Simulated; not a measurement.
# B3Pt9Li3, PBE: a self-consistent calculation at fixed positions

Program: an electronic-structure code (development build), plane waves with its own PAW datasets. The cell is disordered. It was generated, and needn't be a real material.

## Input

Lengths are in Å, energies in eV and positions fractional. Keys for the starting density, mixing and convergence are left out.

```yaml
crystal:
  lattice:
    - [5.213027, -1.10344, 0.426507]
    - [-0.038293, 5.689359, -0.387105]
    - [-0.738602, -0.599278, 7.085357]
  atoms:
    - { symbol: B, position: [0.620322, 0.732505, 0.656897] }
    - { symbol: B, position: [0.586691, 0.149321, 0.97007] }
    - { symbol: B, position: [0.602339, 0.887052, 0.43628] }
    - { symbol: Pt, position: [0.337858, 0.595486, 0.887252] }
    - { symbol: Pt, position: [0.188622, 0.13902, 0.069354] }
    - { symbol: Pt, position: [0.030872, 0.83163, 0.765779] }
    - { symbol: Pt, position: [0.448312, 0.553394, 0.224223] }
    - { symbol: Pt, position: [0.905712, 0.241263, 0.762099] }
    - { symbol: Pt, position: [0.261441, 0.465587, 0.535309] }
    - { symbol: Li, position: [0.009722, 0.057152, 0.385353] }
    - { symbol: Li, position: [0.638747, 0.202615, 0.280147] }
    - { symbol: Li, position: [0.9532, 0.495634, 0.085678] }
    - { symbol: Pt, position: [0.422651, 0.137606, 0.678327] }
    - { symbol: Pt, position: [0.87755, 0.620069, 0.429381] }
    - { symbol: Pt, position: [0.752464, 0.851051, 0.055755] }
kpoints:
  mp_grid: { grid: [4, 4, 3], shift: [0.5, 0.0, 0.0] }
magnetization:
  spin_polarized: false
scf:
  occupations: { method: fermi_dirac }
  lower_state_search: "off"
hamiltonian:
  pseudopotentials: { kind: paw }
  xc: pbe
basis:
  ecutwfc: 420
```

## Result

- Free energy: -113786.2304 eV per cell, -7585.7487 eV per atom (its zero depends on the PAW datasets)
- Energy extrapolated to zero smearing: -113786.0811 eV per cell
- Valence electrons: 180
- k-points at the start of the run: 24
- Spin: not polarised

Electrons near each atom are the smooth valence density's integral over a sphere (radii in Å: B 1.15, Pt 1.40, Li 1.40). The spheres may overlap, only waves up to 11 Å⁻¹ are summed, and the values aren't ionic charges.

| Atom | Electrons |
|---|---|
| B 1 | 2.72 |
| B 2 | 2.66 |
| B 3 | 2.62 |
| Pt 4 | 17.23 |
| Pt 5 | 17.16 |
| Pt 6 | 17.33 |
| Pt 7 | 17.32 |
| Pt 8 | 17.06 |
| Pt 9 | 17.29 |
| Li 10 | 3.22 |
| Li 11 | 3.30 |
| Li 12 | 3.30 |
| Pt 13 | 17.09 |
| Pt 14 | 17.18 |
| Pt 15 | 17.25 |

Long-wave Fourier components of the smooth valence density, as its integral over the cell times exp(-iG·r), in electrons:

| h k l | d, Å | Re | Im |
|---|---|---|---|
| 0 0 1 | 7.063 | 8.72 | 21.6 |
| 0 1 0 | 5.498 | -12.5 | 6.48 |
| 1 0 0 | 5.213 | 5.25 | -16.0 |
| 0 1 -1 | 4.706 | 9.55 | -11.3 |
| 1 -1 0 | 4.286 | 29.4 | 12.4 |
| 1 0 -1 | 4.274 | -13.7 | -14.3 |
| 1 0 1 | 4.119 | 9.30 | 12.2 |
| 0 1 1 | 4.045 | 30.7 | 17.6 |
| 1 -1 1 | 3.818 | 19.1 | -5.18 |
| 0 0 2 | 3.531 | -4.09 | -8.93 |
| 1 -1 -1 | 3.527 | 11.2 | 34.8 |
| 1 1 0 | 3.424 | -3.69 | 17.6 |
| 1 1 -1 | 3.240 | 22.5 | -18.8 |
| 0 1 -2 | 3.206 | 10.8 | 26.4 |

This state isn't known to be the ground state.
